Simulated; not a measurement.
# CrF6Mg, a composed functional: a self-consistent calculation at fixed positions

Program: an electronic-structure code (development build), plane waves with its own PAW datasets. The cell is strained, with displaced atoms. It was generated, and needn't be a real material.

## Input

Lengths are in Å, energies in eV and positions fractional. Keys for the starting density, mixing and convergence are left out.

```yaml
crystal:
  lattice:
    - [4.885825, -0.004677, 0.013356]
    - [-2.446963, 4.239421, -0.018832]
    - [0.014194, -2.836796, 4.273731]
  atoms:
    - { symbol: Cr, position: [0.025963, 0.011738, 0.013965] }
    - { symbol: F, position: [0.253551, 0.899951, 0.760454] }
    - { symbol: F, position: [0.866777, 0.10489, 0.762543] }
    - { symbol: F, position: [0.655723, 0.519837, 0.759521] }
    - { symbol: F, position: [0.760311, 0.100099, 0.252281] }
    - { symbol: F, position: [0.157606, 0.910027, 0.257618] }
    - { symbol: F, position: [0.346885, 0.498675, 0.246624] }
    - { symbol: Mg, position: [0.511701, 0.009468, 0.508517] }
kpoints:
  mp_grid: { grid: [5, 5, 4], shift: [0.5, 0.5, 0.0] }
magnetization:
  spin_polarized: false
scf:
  occupations: { method: fermi_dirac, width: 0.0405 }
  lower_state_search: "off"
hamiltonian:
  pseudopotentials: { kind: paw }
  xc: { exchange: b88, correlation: pbe }
basis:
  ecutwfc: 420
```

## Result

- Free energy: -10173.4761 eV per cell, -1271.6845 eV per atom (its zero depends on the PAW datasets)
- Energy extrapolated to zero smearing: -10173.4221 eV per cell
- Valence electrons: 66
- k-points at the start of the run: 51
- Spin: not polarised

Electrons near each atom are the smooth valence density's integral over a sphere (radii in Å: Cr 1.40, F 0.96, Mg 1.40). The spheres may overlap, only waves up to 11 Å⁻¹ are summed, and the values aren't ionic charges.

| Atom | Electrons |
|---|---|
| Cr 1 | 15.60 |
| F 2 | 6.79 |
| F 3 | 6.77 |
| F 4 | 6.77 |
| F 5 | 6.78 |
| F 6 | 6.79 |
| F 7 | 6.80 |
| Mg 8 | 10.99 |

Long-wave Fourier components of the smooth valence density, as its integral over the cell times exp(-iG·r), in electrons:

| h k l | d, Å | Re | Im |
|---|---|---|---|
| 0 0 1 | 4.266 | 3.84 | -0.53 |
| 0 1 -1 | 4.029 | 3.62 | 0.40 |
| 1 0 0 | 4.018 | 3.41 | -1.61 |
| 1 -1 0 | 4.013 | 3.82 | -0.14 |
| 1 -1 1 | 3.545 | 24.6 | -1.64 |
| 1 0 -1 | 3.525 | 24.5 | -0.89 |
| 0 1 0 | 3.523 | 24.8 | -0.98 |
| 0 1 -2 | 2.560 | 8.67 | -0.32 |
| 1 0 1 | 2.554 | 8.24 | -2.40 |
| 1 -1 -1 | 2.544 | 8.83 | 0.07 |
| 1 -2 1 | 2.447 | 1.72 | -1.39 |
| 1 1 -1 | 2.443 | 1.71 | -1.48 |
| 2 -1 0 | 2.443 | 1.71 | -0.95 |
| 1 -1 2 | 2.198 | 0.70 | -1.78 |

This state isn't known to be the ground state.
